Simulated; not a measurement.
# Rb2KF6V, PBE0: a self-consistent calculation at fixed positions

Program: an electronic-structure code (development build), plane waves with its own PAW datasets. The cell matches entry 1534153 of the Crystallography Open Database, at 1.039 times its volume per atom.

## Input

Lengths are in Å, energies in eV and positions fractional. Keys for the starting density, mixing and convergence are left out.

```yaml
crystal:
  lattice:
    - [0.0, 4.484376, 4.484376]
    - [4.484376, 0.0, 4.484376]
    - [4.484376, 4.484376, 0.0]
  atoms:
    - { symbol: Rb, position: [0.25, 0.25, 0.25] }
    - { symbol: Rb, position: [0.75, 0.75, 0.75] }
    - { symbol: K, position: [0.5, 0.5, 0.5] }
    - { symbol: F, position: [0.78, 0.22, 0.22] }
    - { symbol: F, position: [0.22, 0.78, 0.22] }
    - { symbol: F, position: [0.22, 0.78, 0.78] }
    - { symbol: F, position: [0.78, 0.22, 0.78] }
    - { symbol: F, position: [0.22, 0.22, 0.78] }
    - { symbol: F, position: [0.78, 0.78, 0.22] }
    - { symbol: V, position: [0.0, 0.0, 0.0] }
kpoints:
  mp_grid: { grid: [2, 2, 2], shift: [0, 0, 0] }
magnetization:
  spin_polarized: false
scf:
  occupations: { method: fermi_dirac, width: 0.0405 }
hamiltonian:
  pseudopotentials: { kind: paw }
  xc: pbe0
basis:
  ecutwfc: 420
```

## Result

The hybrid ran on the mesh above. Its free energy and density were then corrected to a 4×4×4 mesh, by adding the change that a PBE run showed between the two meshes.

- Free energy: -15849.2882 eV per cell, -1584.9288 eV per atom (its zero depends on the PAW datasets)
- Valence electrons: 82
- k-points at the start of the run: 3
- Spin: not polarised

Electrons near each atom are the smooth valence density's integral over a sphere (radii in Å: Rb 1.40, K 1.40, F 0.96, V 1.40). The spheres may overlap, only waves up to 11 Å⁻¹ are summed, and the values aren't ionic charges.

| Atom | Electrons |
|---|---|
| Rb 1 | 7.44 |
| Rb 2 | 7.44 |
| K 3 | 7.93 |
| F 4 | 6.74 |
| F 5 | 6.74 |
| F 6 | 6.74 |
| F 7 | 6.74 |
| F 8 | 6.74 |
| F 9 | 6.74 |
| V 10 | 12.65 |

Long-wave Fourier components of the smooth valence density, as its integral over the cell times exp(-iG·r), in electrons:

| h k l | d, Å | Re | Im |
|---|---|---|---|
| 0 0 1 | 5.178 | 10.9 | 0.00 |
| 0 1 0 | 5.178 | 10.9 | 0.00 |
| 1 0 0 | 5.178 | 10.9 | 0.00 |
| 1 1 1 | 5.178 | 10.9 | 0.00 |
| 0 1 1 | 4.484 | 18.4 | 0.00 |
| 1 0 1 | 4.484 | 18.4 | 0.00 |
| 1 1 0 | 4.484 | 18.4 | 0.00 |
| 1 2 1 | 3.171 | 12.9 | 0.00 |
| 2 1 1 | 3.171 | 12.9 | 0.00 |
| 0 1 -1 | 3.171 | 12.9 | 0.00 |
| 1 0 -1 | 3.171 | 12.9 | 0.00 |
| 1 1 2 | 3.171 | 12.9 | 0.00 |
| 1 -1 0 | 3.171 | 12.9 | 0.00 |
| 0 1 2 | 2.704 | 1.28 | 0.00 |

This state isn't known to be the ground state.
